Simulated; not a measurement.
# Nb4Te4I4Se, PBE: a self-consistent calculation at fixed positions

Program: an electronic-structure code (development build), plane waves with its own PAW datasets. The cell is a crystal's, with a point defect. It was generated, and needn't be a real material.

## Input

Lengths are in Å, energies in eV and positions fractional. Keys for the starting density, mixing and convergence are left out.

```yaml
crystal:
  lattice:
    - [0.047482, 5.715314, 5.734914]
    - [5.759663, 0.077068, 5.705328]
    - [5.7825, 5.708567, 0.05423]
  atoms:
    - { symbol: Nb, position: [0.396565, 0.394029, 0.424978] }
    - { symbol: Nb, position: [0.804098, 0.397279, 0.399974] }
    - { symbol: Nb, position: [0.388092, 0.3993, 0.807689] }
    - { symbol: Nb, position: [0.407367, 0.794301, 0.403477] }
    - { symbol: Te, position: [0.608296, 0.615392, 0.613607] }
    - { symbol: Te, position: [0.150167, 0.605081, 0.616371] }
    - { symbol: Te, position: [0.624346, 0.626782, 0.127498] }
    - { symbol: Te, position: [0.618101, 0.133562, 0.627957] }
    - { symbol: I, position: [0.129282, 0.119921, 0.115927] }
    - { symbol: I, position: [0.606167, 0.117034, 0.128213] }
    - { symbol: I, position: [0.132441, 0.128608, 0.59932] }
    - { symbol: I, position: [0.117364, 0.63598, 0.138128] }
    - { symbol: Se, position: [0.948088, 0.84874, 0.858317] }
kpoints:
  mp_grid: { grid: [3, 3, 3], shift: [0.0, 0.5, 0.0] }
magnetization:
  spin_polarized: false
scf:
  occupations: { method: fermi_dirac }
  lower_state_search: "off"
hamiltonian:
  pseudopotentials: { kind: paw }
  xc: pbe
basis:
  ecutwfc: 420
```

## Result

- Free energy: -81646.5781 eV per cell, -6280.5060 eV per atom (its zero depends on the PAW datasets)
- Energy extrapolated to zero smearing: -81646.3854 eV per cell
- Valence electrons: 200
- k-points at the start of the run: 14
- Spin: not polarised

Electrons near each atom are the smooth valence density's integral over a sphere (radii in Å: Nb 1.40, Te 1.40, I 1.40, Se 1.40). The spheres may overlap, only waves up to 11 Å⁻¹ are summed, and the values aren't ionic charges.

| Atom | Electrons |
|---|---|
| Nb 1 | 11.75 |
| Nb 2 | 11.52 |
| Nb 3 | 11.63 |
| Nb 4 | 11.69 |
| Te 5 | 14.67 |
| Te 6 | 14.68 |
| Te 7 | 14.37 |
| Te 8 | 14.50 |
| I 9 | 15.07 |
| I 10 | 15.08 |
| I 11 | 15.12 |
| I 12 | 15.10 |
| Se 13 | 15.02 |

Long-wave Fourier components of the smooth valence density, as its integral over the cell times exp(-iG·r), in electrons:

| h k l | d, Å | Re | Im |
|---|---|---|---|
| 1 1 1 | 6.656 | -35.6 | 25.1 |
| 1 0 0 | 6.583 | -12.6 | -10.7 |
| 0 0 1 | 6.571 | -17.0 | -1.03 |
| 0 1 0 | 6.536 | -14.6 | 0.14 |
| 0 1 1 | 5.747 | 17.7 | 13.1 |
| 1 1 0 | 5.692 | 15.4 | 13.9 |
| 1 0 1 | 5.673 | 21.3 | 12.5 |
| 1 1 2 | 4.062 | -7.07 | -5.87 |
| 1 2 1 | 4.053 | -8.51 | 4.21 |
| 2 1 1 | 4.048 | -5.33 | 2.45 |
| 1 0 -1 | 4.036 | 13.9 | -1.34 |
| 1 -1 0 | 4.013 | 14.6 | -6.50 |
| 0 1 -1 | 3.989 | 16.2 | 5.54 |
| 1 2 2 | 3.479 | -1.91 | 0.94 |

This state isn't known to be the ground state.
